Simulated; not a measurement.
# Te2Rb4O6, a composed functional: a self-consistent calculation at fixed positions

Program: an electronic-structure code (development build), plane waves with its own PAW datasets. The cell is a slab in vacuum. It was generated, and needn't be a real material.

## Input

Lengths are in Å, energies in eV and positions fractional. Keys for the starting density, mixing and convergence are left out.

```yaml
crystal:
  lattice:
    - [7.707639, 0.0, 0.0]
    - [0.249206, -6.73427, 0.0]
    - [0.0, 0.0, 15.529418]
  atoms:
    - { symbol: Te, position: [0.649829, 0.277646, 0.301189] }
    - { symbol: Te, position: [0.357247, 0.227286, 0.082708] }
    - { symbol: Rb, position: [0.863974, 0.271944, 0.053391] }
    - { symbol: Rb, position: [0.153551, 0.270814, 0.313747] }
    - { symbol: O, position: [0.564342, 0.384213, 0.088153] }
    - { symbol: O, position: [0.450571, 0.133112, 0.277964] }
    - { symbol: Rb, position: [0.479755, 0.765516, 0.176829] }
    - { symbol: Rb, position: [0.007163, 0.718912, 0.194656] }
    - { symbol: O, position: [0.80443, 0.448745, 0.232549] }
    - { symbol: O, position: [0.242155, 0.745229, 0.318149] }
    - { symbol: O, position: [0.231794, 0.009548, 0.113067] }
    - { symbol: O, position: [0.784922, 0.727204, 0.043601] }
kpoints:
  mp_grid: { grid: [3, 3, 1], shift: [0.5, 0.0, 0.0] }
magnetization:
  spin_polarized: false
scf:
  occupations: { method: fermi_dirac, width: 0.0239 }
  lower_state_search: "off"
hamiltonian:
  pseudopotentials: { kind: paw }
  xc: { exchange: { rpbe: 0.84, b88: 0.16 }, correlation: pbe }
basis:
  ecutwfc: 420
```

## Result

- Free energy: -30487.4768 eV per cell, -2540.6231 eV per atom (its zero depends on the PAW datasets)
- Energy extrapolated to zero smearing: -30487.4372 eV per cell
- Valence electrons: 104
- k-points at the start of the run: 5
- Spin: not polarised

Electrons near each atom are the smooth valence density's integral over a sphere (radii in Å: Te 1.40, Rb 1.40, O 0.95). The spheres may overlap, only waves up to 11 Å⁻¹ are summed, and the values aren't ionic charges.

| Atom | Electrons |
|---|---|
| Te 1 | 14.32 |
| Te 2 | 14.44 |
| Rb 3 | 7.48 |
| Rb 4 | 7.48 |
| O 5 | 5.55 |
| O 6 | 5.62 |
| Rb 7 | 7.49 |
| Rb 8 | 7.51 |
| O 9 | 5.56 |
| O 10 | 5.33 |
| O 11 | 5.64 |
| O 12 | 5.29 |

Long-wave Fourier components of the smooth valence density, as its integral over the cell times exp(-iG·r), in electrons:

| h k l | d, Å | Re | Im |
|---|---|---|---|
| 0 0 1 | 15.529 | 32.7 | -75.1 |
| 0 0 2 | 7.765 | -20.7 | -22.9 |
| 1 0 0 | 7.702 | -14.8 | -1.37 |
| 1 0 1 | 6.900 | -6.82 | 12.2 |
| 1 0 -1 | 6.900 | -2.11 | -10.9 |
| 0 1 0 | 6.734 | -4.38 | -25.7 |
| 0 1 1 | 6.178 | -16.2 | -1.88 |
| 0 1 -1 | 6.178 | 16.9 | -9.36 |
| 1 0 2 | 5.468 | 0.12 | 4.79 |
| 1 0 -2 | 5.468 | 6.89 | -4.46 |
| 0 0 3 | 5.176 | 15.2 | -6.91 |
| 1 1 0 | 5.165 | -1.10 | -1.77 |
| 0 1 2 | 5.087 | 5.78 | -2.40 |
| 0 1 -2 | 5.087 | 0.75 | 0.90 |

This state isn't known to be the ground state.
